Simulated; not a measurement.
# N4Be4Ca2, a composed functional: a self-consistent calculation at fixed positions

Program: an electronic-structure code (development build), plane waves with its own PAW datasets. The cell is strained, with displaced atoms. It was generated, and needn't be a real material.

## Input

Lengths are in Å, energies in eV and positions fractional. Keys for the starting density, mixing and convergence are left out.

```yaml
crystal:
  lattice:
    - [-2.852725, 2.795739, 3.434152]
    - [2.802788, -2.706164, 3.321372]
    - [2.822793, 2.676232, -3.36174]
  atoms:
    - { symbol: "N", position: [0.316801, 0.834208, 0.174449] }
    - { symbol: "N", position: [0.794185, 0.639464, 0.469083] }
    - { symbol: "N", position: [0.65968, 0.161568, 0.818416] }
    - { symbol: "N", position: [0.126757, 0.305575, 0.464625] }
    - { symbol: Be, position: [0.869161, 0.379067, 0.255384] }
    - { symbol: Be, position: [0.386617, 0.129498, 0.495502] }
    - { symbol: Be, position: [0.130534, 0.625445, 0.777713] }
    - { symbol: Be, position: [0.604425, 0.880504, 0.507501] }
    - { symbol: Ca, position: [0.253659, 0.249604, 0.997368] }
    - { symbol: Ca, position: [0.745829, 0.729777, 0.0024] }
kpoints:
  mp_grid: { grid: [3, 3, 3], shift: [0, 0, 0] }
magnetization:
  spin_polarized: false
scf:
  occupations: { method: fermi_dirac }
hamiltonian:
  pseudopotentials: { kind: paw }
  xc:
    exchange: pbe
    correlation: pbe
    exx: { coeff: 0.255, omega: 0.203 }
basis:
  ecutwfc: 420
```

## Result

The hybrid ran on the mesh above. Its free energy and density were then corrected to a 4×4×5 mesh, by adding the change that a PBE run showed between the two meshes.

- Free energy: -5552.4698 eV per cell, -555.2470 eV per atom (its zero depends on the PAW datasets)
- Valence electrons: 48
- k-points at the start of the run: 14
- Spin: not polarised

Electrons near each atom are the smooth valence density's integral over a sphere (radii in Å: N 1.02, Be 1.31, Ca 1.40). The spheres may overlap, only waves up to 11 Å⁻¹ are summed, and the values aren't ionic charges.

| Atom | Electrons |
|---|---|
| N 1 | 5.22 |
| N 2 | 5.05 |
| N 3 | 5.18 |
| N 4 | 5.07 |
| Be 5 | 4.28 |
| Be 6 | 4.24 |
| Be 7 | 3.49 |
| Be 8 | 4.29 |
| Ca 9 | 8.54 |
| Ca 10 | 8.55 |

Long-wave Fourier components of the smooth valence density, as the integral over the cell of the density times exp(-iG·r), in electrons:

| h k l | d, Å | Re | Im |
|---|---|---|---|
| 1 0 -1 | 4.353 | 0.52 | 0.01 |
| 1 0 0 | 4.307 | -0.43 | 0.76 |
| 0 1 0 | 4.292 | -0.67 | -0.80 |
| 0 1 -1 | 4.197 | -1.51 | -0.05 |
| 1 -1 0 | 3.942 | 7.36 | -1.10 |
| 0 0 1 | 3.901 | 7.30 | -1.67 |
| 1 1 -1 | 3.377 | 6.18 | 1.52 |
| 1 -1 -1 | 2.812 | 4.65 | -0.34 |
| 1 -1 1 | 2.735 | 4.09 | -1.81 |
| 2 0 -1 | 2.602 | -14.0 | -0.01 |
| 1 1 0 | 2.564 | -12.8 | -2.90 |
| 1 1 -2 | 2.542 | -14.1 | -0.53 |
| 0 2 -1 | 2.529 | -13.3 | -0.89 |
| 2 -1 -1 | 2.374 | -8.45 | -0.96 |

This state isn't known to be the ground state.
